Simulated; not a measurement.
# F6SiBa, r2SCAN: a self-consistent calculation at fixed positions

Program: an electronic-structure code (development build), plane waves with its own PAW datasets. The cell is a slab in vacuum. It was generated, and needn't be a real material.

## Input

Lengths are in Å, energies in eV and positions fractional. Keys for the starting density, mixing and convergence are left out.

```yaml
crystal:
  lattice:
    - [5.017987, 0.0, 0.0]
    - [-0.700032, -4.762315, 0.0]
    - [0.0, 0.0, 20.59433242]
  atoms:
    - { symbol: F, position: [0.153433, 0.123937, 0.55634443] }
    - { symbol: F, position: [0.232615, 0.904429, 0.41156523] }
    - { symbol: F, position: [0.915745, 0.229162, 0.41082685] }
    - { symbol: F, position: [0.623603, 0.588573, 0.58917315] }
    - { symbol: F, position: [0.994314, 0.656696, 0.5200959] }
    - { symbol: F, position: [0.671774, 0.972287, 0.52057429] }
    - { symbol: Si, position: [0.887044, 0.861661, 0.57462093] }
    - { symbol: Ba, position: [0.463524, 0.446074, 0.46550961] }
kpoints:
  mp_grid: { grid: [4, 4, 1], shift: [0.5, 0.0, 0.0] }
magnetization:
  spin_polarized: false
scf:
  occupations: { method: fermi_dirac }
hamiltonian:
  pseudopotentials: { kind: paw }
  xc: r2scan
basis:
  ecutwfc: 500
efield:
  axis: 3
  dipole_correction: true
```

## Result

- Free energy: -11466.3927 eV per cell, -1433.2991 eV per atom (its zero depends on the PAW datasets)
- Energy extrapolated to zero smearing: -11466.2618 eV per cell
- Valence electrons: 56
- k-points at the start of the run: 8
- Spin: not polarised

Electrons near each atom are the smooth valence density's integral over a sphere (radii in Å: F 0.96, Si 1.40, Ba 1.40). The spheres may overlap, only waves up to 11 Å⁻¹ are summed, and the values aren't ionic charges.

| Atom | Electrons |
|---|---|
| F 1 | 6.74 |
| F 2 | 6.55 |
| F 3 | 6.54 |
| F 4 | 6.76 |
| F 5 | 6.83 |
| F 6 | 6.80 |
| Si 7 | 5.91 |
| Ba 8 | 7.26 |

Long-wave Fourier components of the smooth valence density, as the integral over the cell of the density times exp(-iG·r), in electrons:

| h k l | d, Å | Re | Im |
|---|---|---|---|
| 0 0 1 | 20.594 | -51.0 | 0.05 |
| 0 0 2 | 10.297 | 37.6 | -0.67 |
| 0 0 3 | 6.865 | -20.2 | 2.25 |
| 0 0 4 | 5.149 | 3.78 | -4.75 |
| 1 0 0 | 4.965 | 4.40 | 1.88 |
| 1 0 1 | 4.826 | -7.77 | -4.07 |
| 1 0 -1 | 4.826 | 0.02 | 0.43 |
| 0 1 0 | 4.762 | 3.73 | 2.07 |
| 0 1 1 | 4.640 | -6.94 | -4.62 |
| 0 1 -1 | 4.640 | 0.27 | 0.45 |
| 1 0 2 | 4.472 | 8.90 | 4.89 |
| 1 0 -2 | 4.472 | -3.93 | -1.46 |
| 0 1 2 | 4.322 | 8.29 | 5.82 |
| 0 1 -2 | 4.322 | -3.72 | -1.44 |

This state isn't known to be the ground state.
